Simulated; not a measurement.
# MgBr2H2BaSi2O5Cu, a composed functional: a self-consistent calculation at fixed positions

Program: an electronic-structure code (development build), plane waves with its own PAW datasets. The cell is a stack of two films. It was generated, and needn't be a real material.

## Input

Lengths are in Å, energies in eV and positions fractional. Keys for the starting density, mixing and convergence are left out.

```yaml
crystal:
  lattice:
    - [3.779039, -0.10911, 0.112934]
    - [0.327965, -5.652873, 0.163807]
    - [0.255832, -0.246077, 9.507611]
  atoms:
    - { symbol: Mg, position: [0.877361, 0.038219, 0.180863] }
    - { symbol: Br, position: [0.373376, 0.231364, 0.315083] }
    - { symbol: Br, position: [0.379053, 0.809232, 0.072682] }
    - { symbol: H, position: [0.393593, 0.460007, 0.312846] }
    - { symbol: H, position: [0.371825, 0.633805, 0.062783] }
    - { symbol: Ba, position: [0.804326, 0.052359, 0.491997] }
    - { symbol: Si, position: [0.443987, 0.79154, 0.790655] }
    - { symbol: Si, position: [0.237132, 0.520559, 0.563933] }
    - { symbol: O, position: [0.367896, 0.749468, 0.644027] }
    - { symbol: O, position: [0.609301, 0.959106, 0.81744] }
    - { symbol: O, position: [0.044281, 0.542673, 0.457985] }
    - { symbol: O, position: [0.454184, 0.606266, 0.893949] }
    - { symbol: O, position: [0.321566, 0.31937, 0.645456] }
    - { symbol: Cu, position: [0.343627, 0.286998, 0.856364] }
kpoints:
  mp_grid: { grid: [5, 3, 2], shift: [0.0, 0.0, 0.5] }
magnetization:
  spin_polarized: false
scf:
  occupations: { method: fermi_dirac }
  lower_state_search: "off"
hamiltonian:
  pseudopotentials: { kind: paw }
  xc: { exchange: r2scan, correlation: pbe }
basis:
  ecutwfc: 500
```

## Result

- Free energy: -24236.8078 eV per cell, -1731.2006 eV per atom (its zero depends on the PAW datasets)
- Energy extrapolated to zero smearing: -24236.7193 eV per cell
- Valence electrons: 93
- k-points at the start of the run: 15
- Spin: not polarised

Electrons near each atom are the smooth valence density's integral over a sphere (radii in Å: Mg 1.40, Br 1.40, H 0.66, Ba 1.40, Si 1.40, O 0.95, Cu 1.40). The spheres may overlap, only waves up to 11 Å⁻¹ are summed, and the values aren't ionic charges.

| Atom | Electrons |
|---|---|
| Mg 1 | 9.12 |
| Br 2 | 6.85 |
| Br 3 | 6.91 |
| H 4 | 0.87 |
| H 5 | 1.26 |
| Ba 6 | 7.65 |
| Si 7 | 10.64 |
| Si 8 | 9.60 |
| O 9 | 6.13 |
| O 10 | 6.23 |
| O 11 | 6.16 |
| O 12 | 6.14 |
| O 13 | 6.10 |
| Cu 14 | 18.59 |

Long-wave Fourier components of the smooth valence density, as its integral over the cell times exp(-iG·r), in electrons:

| h k l | d, Å | Re | Im |
|---|---|---|---|
| 0 0 1 | 9.486 | 2.23 | 16.9 |
| 0 1 0 | 5.636 | 3.71 | -11.6 |
| 0 1 1 | 4.958 | 6.85 | -10.4 |
| 0 0 2 | 4.743 | -4.10 | 11.8 |
| 0 1 -1 | 4.739 | 0.40 | 8.97 |
| 1 0 0 | 3.763 | -19.3 | -19.7 |
| 0 1 2 | 3.725 | 6.73 | -0.75 |
| 1 0 1 | 3.562 | 2.78 | -24.9 |
| 0 1 -2 | 3.540 | -22.6 | 16.9 |
| 1 0 -1 | 3.436 | -28.9 | 17.0 |
| 1 1 0 | 3.259 | -5.35 | 20.5 |
| 0 0 3 | 3.162 | -22.1 | 8.89 |
| 1 1 1 | 3.156 | -2.33 | -15.2 |
| 1 0 2 | 3.026 | 14.3 | -10.9 |

This state isn't known to be the ground state.
